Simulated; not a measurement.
# Bi2Ho2Te2, r2SCAN: a self-consistent calculation at fixed positions

Program: an electronic-structure code (development build), plane waves with its own PAW datasets. The cell is a known structure type with other elements put in, then strained and with its atoms displaced. It was generated, and needn't be a real material.

## Input

Lengths are in Å, energies in eV and positions fractional. Keys for the starting density, mixing and convergence are left out.

```yaml
crystal:
  lattice:
    - [4.201602, 0.013149, -0.003234]
    - [0.013149, 4.17041, -0.00054]
    - [-0.006842, -0.001143, 8.805203]
  atoms:
    - { symbol: Bi, position: [0.013205, 0.929379, 0.000936] }
    - { symbol: Bi, position: [0.54362, 0.530294, 0.035255] }
    - { symbol: Ho, position: [0.995773, 0.459988, 0.276924] }
    - { symbol: Ho, position: [0.506276, 0.033655, 0.74727] }
    - { symbol: Te, position: [0.081128, 0.570159, 0.626715] }
    - { symbol: Te, position: [0.518335, 0.02982, 0.365627] }
kpoints:
  mp_grid: { grid: [4, 4, 2], shift: [0.5, 0.0, 0.5] }
magnetization:
  spin_polarized: false
scf:
  occupations: { method: fermi_dirac }
  lower_state_search: standard
hamiltonian:
  pseudopotentials: { kind: paw }
  xc: r2scan
basis:
  ecutwfc: 500
```

## Result

- Free energy: -61471.5889 eV per cell, -10245.2648 eV per atom (its zero depends on the PAW datasets)
- Energy extrapolated to zero smearing: -61471.2357 eV per cell
- Valence electrons: 104
- k-points at the start of the run: 16
- Spin: not polarised

Electrons near each atom are the smooth valence density's integral over a sphere (radii in Å: Bi 1.40, Ho 1.40, Te 1.40). The spheres may overlap, only waves up to 11 Å⁻¹ are summed, and the values aren't ionic charges.

| Atom | Electrons |
|---|---|
| Bi 1 | 13.22 |
| Bi 2 | 13.23 |
| Ho 3 | 19.08 |
| Ho 4 | 18.96 |
| Te 5 | 14.28 |
| Te 6 | 14.29 |

Long-wave Fourier components of the smooth valence density, as its integral over the cell times exp(-iG·r), in electrons:

| h k l | d, Å | Re | Im |
|---|---|---|---|
| 0 0 1 | 8.805 | 3.15 | -3.31 |
| 0 0 2 | 4.403 | -13.4 | 0.09 |
| 1 0 0 | 4.202 | -1.02 | -1.40 |
| 0 1 0 | 4.170 | 0.21 | 1.89 |
| 1 0 -1 | 3.794 | -6.56 | 18.1 |
| 1 0 1 | 3.790 | 4.09 | -8.70 |
| 0 1 -1 | 3.769 | 6.67 | -11.8 |
| 0 1 1 | 3.769 | -3.64 | 21.2 |
| 1 0 -2 | 3.042 | 7.64 | 10.0 |
| 1 0 2 | 3.037 | -2.25 | -9.18 |
| 0 1 -2 | 3.028 | -9.22 | -5.47 |
| 0 1 2 | 3.027 | 5.95 | 27.3 |
| 1 1 0 | 2.969 | -25.8 | 9.25 |
| 1 -1 0 | 2.951 | -30.2 | -3.94 |

This state isn't known to be the ground state.
